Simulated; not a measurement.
# ScKS2, PBE: a self-consistent calculation at fixed positions

Program: an electronic-structure code (development build), plane waves with its own PAW datasets. The cell is a known structure type with other elements put in, at an estimated volume. It was generated, and needn't be a real material.

## Input

Lengths are in Å, energies in eV and positions fractional. Keys for the starting density, mixing and convergence are left out.

```yaml
crystal:
  lattice:
    - [3.911812, 0.0, 0.0]
    - [-1.955906, 3.387734, 0.0]
    - [-1.955906, 1.129245, 7.221676]
  atoms:
    - { symbol: Sc, position: [0.5, 0.5, 0.5] }
    - { symbol: K, position: [0.0, 0.0, 0.0] }
    - { symbol: S, position: [0.23369, 0.76631, 0.70107] }
    - { symbol: S, position: [0.76631, 0.23369, 0.29893] }
kpoints:
  mp_grid: { grid: [5, 5, 3], shift: [0.5, 0.5, 0.5] }
magnetization:
  spin_polarized: false
scf:
  occupations: { method: fermi_dirac }
  lower_state_search: "off"
hamiltonian:
  pseudopotentials: { kind: paw }
  xc: pbe
basis:
  ecutwfc: 420
```

## Result

- Free energy: -5484.7391 eV per cell, -1371.1848 eV per atom (its zero depends on the PAW datasets)
- Energy extrapolated to zero smearing: -5484.7391 eV per cell
- Valence electrons: 32
- k-points at the start of the run: 24
- Spin: not polarised

Electrons near each atom are the smooth valence density's integral over a sphere (radii in Å: Sc 1.40, K 1.40, S 1.32). The spheres may overlap, only waves up to 11 Å⁻¹ are summed, and the values aren't ionic charges.

| Atom | Electrons |
|---|---|
| Sc 1 | 9.37 |
| K 2 | 7.87 |
| S 3 | 5.35 |
| S 4 | 5.35 |

Long-wave Fourier components of the smooth valence density, as its integral over the cell times exp(-iG·r), in electrons:

| h k l | d, Å | Re | Im |
|---|---|---|---|
| 0 0 1 | 7.222 | -5.02 | 0.00 |
| 0 0 2 | 3.611 | 7.22 | 0.00 |
| 1 0 0 | 3.347 | -0.56 | 0.00 |
| 1 -1 -1 | 3.347 | -0.56 | 0.00 |
| 0 1 0 | 3.347 | -0.56 | 0.00 |
| 1 0 -1 | 3.233 | 6.07 | 0.00 |
| 0 1 1 | 3.233 | 6.07 | 0.00 |
| 1 -1 0 | 3.233 | 6.07 | 0.00 |
| 0 1 -1 | 2.872 | 15.4 | 0.00 |
| 1 0 1 | 2.872 | 15.4 | 0.00 |
| 1 -1 -2 | 2.872 | 15.4 | 0.00 |
| 0 1 2 | 2.669 | 0.94 | 0.00 |
| 1 0 -2 | 2.669 | 0.94 | 0.00 |
| 1 -1 1 | 2.669 | 0.94 | 0.00 |

This state isn't known to be the ground state.
